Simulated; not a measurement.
# CdVO3, r2SCAN: a self-consistent calculation at fixed positions

Program: an electronic-structure code (development build), plane waves with its own PAW datasets. The cell is a known structure type with other elements put in, at an estimated volume. It was generated, and needn't be a real material.

## Input

Lengths are in Å, energies in eV and positions fractional. Keys for the starting density, mixing and convergence are left out.

```yaml
crystal:
  lattice:
    - [3.73771683, 0.0, 0.0]
    - [0.0, 3.73771683, 0.0]
    - [0.0, 0.0, 3.73771683]
  atoms:
    - { symbol: Cd, position: [0.5, 0.5, 0.5] }
    - { symbol: V, position: [0.0, 0.0, 0.0] }
    - { symbol: O, position: [0.5, 0.0, 0.0] }
    - { symbol: O, position: [0.0, 0.5, 0.0] }
    - { symbol: O, position: [0.0, 0.0, 0.5] }
kpoints:
  mp_grid: { grid: [5, 5, 5], shift: [0.0, 0.0, 0.0] }
magnetization:
  spin_polarized: false
scf:
  occupations: { method: fermi_dirac, width: 0.0967 }
  lower_state_search: "off"
hamiltonian:
  pseudopotentials: { kind: paw }
  xc: r2scan
basis:
  ecutwfc: 500
```

## Result

- Free energy: -12892.8699 eV per cell, -2578.5740 eV per atom (its zero depends on the PAW datasets)
- Energy extrapolated to zero smearing: -12892.8216 eV per cell
- Valence electrons: 51
- k-points at the start of the run: 10
- Spin: not polarised

Electrons near each atom are the smooth valence density's integral over a sphere (radii in Å: Cd 1.40, V 1.40, O 0.95). The spheres may overlap, only waves up to 11 Å⁻¹ are summed, and the values aren't ionic charges.

| Atom | Electrons |
|---|---|
| Cd 1 | 18.39 |
| V 2 | 14.03 |
| O 3 | 5.79 |
| O 4 | 5.79 |
| O 5 | 5.79 |

Long-wave Fourier components of the smooth valence density, as the integral over the cell of the density times exp(-iG·r), in electrons:

| h k l | d, Å | Re | Im |
|---|---|---|---|
| 0 0 1 | 3.738 | -0.75 | 0.00 |
| 0 1 0 | 3.738 | -0.75 | 0.00 |
| 1 0 0 | 3.738 | -0.75 | 0.00 |
| 0 1 1 | 2.643 | 15.6 | 0.00 |
| 0 1 -1 | 2.643 | 15.6 | 0.00 |
| 1 0 1 | 2.643 | 15.6 | 0.00 |
| 1 0 -1 | 2.643 | 15.6 | 0.00 |
| 1 1 0 | 2.643 | 15.6 | 0.00 |
| 1 -1 0 | 2.643 | 15.6 | 0.00 |
| 1 1 1 | 2.158 | -14.1 | 0.00 |
| 1 1 -1 | 2.158 | -14.1 | 0.00 |
| 1 -1 1 | 2.158 | -14.1 | 0.00 |
| 1 -1 -1 | 2.158 | -14.1 | 0.00 |
| 0 0 2 | 1.869 | 22.0 | 0.00 |

This state isn't known to be the ground state.
